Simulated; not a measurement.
# Ca2F6MnW, a composed functional: a self-consistent calculation at fixed positions

Program: an electronic-structure code (development build), plane waves with its own PAW datasets. The cell is a known structure type with other elements put in, at an estimated volume. It was generated, and needn't be a real material.

## Input

Lengths are in Å, energies in eV and positions fractional. Keys for the starting density, mixing and convergence are left out.

```yaml
crystal:
  lattice:
    - [0.0, 4.110599, 4.110599]
    - [4.110599, 0.0, 4.110599]
    - [4.110599, 4.110599, 0.0]
  atoms:
    - { symbol: Ca, position: [0.25, 0.25, 0.25] }
    - { symbol: Ca, position: [0.75, 0.75, 0.75] }
    - { symbol: F, position: [0.75, 0.25, 0.25] }
    - { symbol: F, position: [0.25, 0.75, 0.25] }
    - { symbol: F, position: [0.25, 0.75, 0.75] }
    - { symbol: F, position: [0.75, 0.25, 0.75] }
    - { symbol: F, position: [0.25, 0.25, 0.75] }
    - { symbol: F, position: [0.75, 0.75, 0.25] }
    - { symbol: Mn, position: [0.0, 0.0, 0.0] }
    - { symbol: W, position: [0.5, 0.5, 0.5] }
kpoints:
  mp_grid: { grid: [2, 2, 2], shift: [0, 0, 0] }
magnetization:
  spin_polarized: false
scf:
  occupations: { method: fermi_dirac }
hamiltonian:
  pseudopotentials: { kind: paw }
  xc: { exchange: pbe, correlation: pbe, exx: { coeff: 0.237 } }
basis:
  ecutwfc: 420
```

## Result

The hybrid ran on the mesh above. Its free energy and density were then corrected to a 4×4×4 mesh, by adding the change that a PBE run showed between the two meshes.

- Free energy: -22763.7909 eV per cell, -2276.3791 eV per atom (its zero depends on the PAW datasets)
- Valence electrons: 91
- k-points at the start of the run: 3
- Spin: not polarised

Electrons near each atom are the smooth valence density's integral over a sphere (radii in Å: Ca 1.40, F 0.96, Mn 1.40, W 1.40). The spheres may overlap, only waves up to 11 Å⁻¹ are summed, and the values aren't ionic charges.

| Atom | Electrons |
|---|---|
| Ca 1 | 8.23 |
| Ca 2 | 8.23 |
| F 3 | 6.78 |
| F 4 | 6.78 |
| F 5 | 6.78 |
| F 6 | 6.78 |
| F 7 | 6.78 |
| F 8 | 6.78 |
| Mn 9 | 14.79 |
| W 10 | 12.97 |

Long-wave Fourier components of the smooth valence density, as its integral over the cell times exp(-iG·r), in electrons:

| h k l | d, Å | Re | Im |
|---|---|---|---|
| 0 0 1 | 4.747 | 2.13 | 0.00 |
| 0 1 0 | 4.747 | 2.13 | 0.00 |
| 1 0 0 | 4.747 | 2.13 | 0.00 |
| 1 1 1 | 4.747 | 2.13 | 0.00 |
| 0 1 1 | 4.111 | 20.7 | 0.00 |
| 1 0 1 | 4.111 | 20.7 | 0.00 |
| 1 1 0 | 4.111 | 20.7 | 0.00 |
| 0 1 -1 | 2.907 | 17.6 | 0.00 |
| 1 0 -1 | 2.907 | 17.6 | 0.00 |
| 1 1 2 | 2.907 | 17.6 | 0.00 |
| 1 2 1 | 2.907 | 17.6 | 0.00 |
| 1 -1 0 | 2.907 | 17.6 | 0.00 |
| 2 1 1 | 2.907 | 17.6 | 0.00 |
| 0 1 2 | 2.479 | 3.44 | 0.00 |

This state isn't known to be the ground state.
